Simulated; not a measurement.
# RbClO3, r2SCAN: a self-consistent calculation at fixed positions

Program: an electronic-structure code (development build), plane waves with its own PAW datasets. The cell is a crystal's, with a point defect. It was generated, and needn't be a real material.

## Input

Lengths are in Å, energies in eV and positions fractional. Keys for the starting density, mixing and convergence are left out.

```yaml
crystal:
  lattice:
    - [0.024659, 3.809914, 3.804041]
    - [3.900734, -0.210139, 4.038839]
    - [3.746054, 3.890032, -0.055459]
  atoms:
    - { symbol: Rb, position: [0.502055, 0.5254, 0.504463] }
    - { symbol: Cl, position: [0.988474, 0.008525, 0.030707] }
    - { symbol: O, position: [0.113738, 0.133177, 0.146674] }
    - { symbol: O, position: [0.152359, 0.146301, 0.646482] }
    - { symbol: O, position: [0.152672, 0.606034, 0.09777] }
kpoints:
  mp_grid: { grid: [4, 4, 4], shift: [0.0, 0.5, 0.0] }
magnetization:
  spin_polarized: false
scf:
  occupations: { method: fermi_dirac }
  lower_state_search: "off"
hamiltonian:
  pseudopotentials: { kind: paw }
  xc: r2scan
basis:
  ecutwfc: 500
```

## Result

- Free energy: -6060.4485 eV per cell, -1212.0897 eV per atom (its zero depends on the PAW datasets)
- Energy extrapolated to zero smearing: -6060.4485 eV per cell
- Valence electrons: 34
- k-points at the start of the run: 32
- Spin: not polarised

Electrons near each atom are the smooth valence density's integral over a sphere (radii in Å: Rb 1.40, Cl 1.28, O 0.95). The spheres may overlap, only waves up to 11 Å⁻¹ are summed, and the values aren't ionic charges.

| Atom | Electrons |
|---|---|
| Rb 1 | 7.45 |
| Cl 2 | 6.80 |
| O 3 | 5.62 |
| O 4 | 5.50 |
| O 5 | 5.40 |

Long-wave Fourier components of the smooth valence density, as its integral over the cell times exp(-iG·r), in electrons:

| h k l | d, Å | Re | Im |
|---|---|---|---|
| 0 1 0 | 4.735 | 1.24 | -4.18 |
| 0 0 1 | 4.489 | 2.84 | -3.78 |
| 1 1 1 | 4.415 | 2.83 | 3.11 |
| 1 0 0 | 4.377 | 8.74 | -11.7 |
| 1 0 1 | 3.946 | 11.0 | -6.03 |
| 1 1 0 | 3.938 | 8.58 | -5.71 |
| 0 1 1 | 3.807 | 8.26 | 2.77 |
| 0 1 -1 | 2.894 | 2.45 | 0.53 |
| 1 2 1 | 2.800 | 1.45 | -4.48 |
| 1 -1 0 | 2.783 | 10.6 | 2.52 |
| 1 1 2 | 2.698 | 2.49 | 2.62 |
| 2 1 1 | 2.692 | 9.27 | -3.28 |
| 1 0 -1 | 2.678 | 9.54 | 0.45 |
| 1 2 0 | 2.455 | -9.40 | -5.78 |

This state isn't known to be the ground state.
